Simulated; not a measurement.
# Zr2Ga2Ni4, r2SCAN: a self-consistent calculation at fixed positions

Program: an electronic-structure code (development build), plane waves with its own PAW datasets. The cell is strained, with displaced atoms. It was generated, and needn't be a real material.

## Input

Lengths are in Å, energies in eV and positions fractional. Keys for the starting density, mixing and convergence are left out.

```yaml
crystal:
  lattice:
    - [-3.109093, 6.070505, 2.993324]
    - [3.072835, -0.101243, 3.159552]
    - [2.915445, 2.910355, 0.056147]
  atoms:
    - { symbol: Zr, position: [0.249144, 0.736667, 0.521505] }
    - { symbol: Zr, position: [0.742298, 0.278746, 0.431586] }
    - { symbol: Ga, position: [0.986738, 0.017965, 0.00887] }
    - { symbol: Ga, position: [0.504391, 0.50674, 0.995808] }
    - { symbol: Ni, position: [0.114673, 0.381676, 0.244486] }
    - { symbol: Ni, position: [0.609695, 0.869065, 0.313482] }
    - { symbol: Ni, position: [0.401773, 0.154498, 0.714369] }
    - { symbol: Ni, position: [0.890319, 0.634393, 0.733588] }
kpoints:
  mp_grid: { grid: [3, 5, 5], shift: [0.5, 0.5, 0.0] }
magnetization:
  spin_polarized: false
scf:
  occupations: { method: fermi_dirac }
  lower_state_search: "off"
hamiltonian:
  pseudopotentials: { kind: paw }
  xc: r2scan
basis:
  ecutwfc: 500
```

## Result

- Free energy: -39355.1031 eV per cell, -4919.3879 eV per atom (its zero depends on the PAW datasets)
- Energy extrapolated to zero smearing: -39355.0219 eV per cell
- Valence electrons: 122
- k-points at the start of the run: 38
- Spin: not polarised

Electrons near each atom are the smooth valence density's integral over a sphere (radii in Å: Zr 1.40, Ga 1.40, Ni 1.38). The spheres may overlap, only waves up to 11 Å⁻¹ are summed, and the values aren't ionic charges.

| Atom | Electrons |
|---|---|
| Zr 1 | 10.24 |
| Zr 2 | 10.38 |
| Ga 3 | 12.33 |
| Ga 4 | 12.43 |
| Ni 5 | 17.88 |
| Ni 6 | 18.03 |
| Ni 7 | 17.96 |
| Ni 8 | 17.97 |

Long-wave Fourier components of the smooth valence density, as the integral over the cell of the density times exp(-iG·r), in electrons:

| h k l | d, Å | Re | Im |
|---|---|---|---|
| 1 0 0 | 7.005 | -1.57 | 1.89 |
| 0 1 0 | 3.779 | -4.40 | -0.97 |
| 1 -1 0 | 3.630 | 2.87 | 0.93 |
| 0 1 1 | 3.608 | -6.57 | -4.72 |
| 1 0 1 | 3.557 | 8.46 | -3.03 |
| 2 0 0 | 3.502 | 18.0 | -0.37 |
| 1 1 1 | 3.469 | 6.43 | -3.39 |
| 0 0 1 | 3.385 | -3.24 | -1.50 |
| 1 1 0 | 3.087 | -23.6 | 3.62 |
| 1 -1 -1 | 2.997 | -23.2 | -1.00 |
| 2 0 1 | 2.994 | -25.0 | 6.35 |
| 2 -1 0 | 2.857 | 1.61 | 3.01 |
| 2 1 1 | 2.772 | 1.08 | 4.73 |
| 1 0 -1 | 2.709 | 4.69 | 0.15 |

This state isn't known to be the ground state. Spin polarisation was switched off, and a magnetic state may lie much lower.
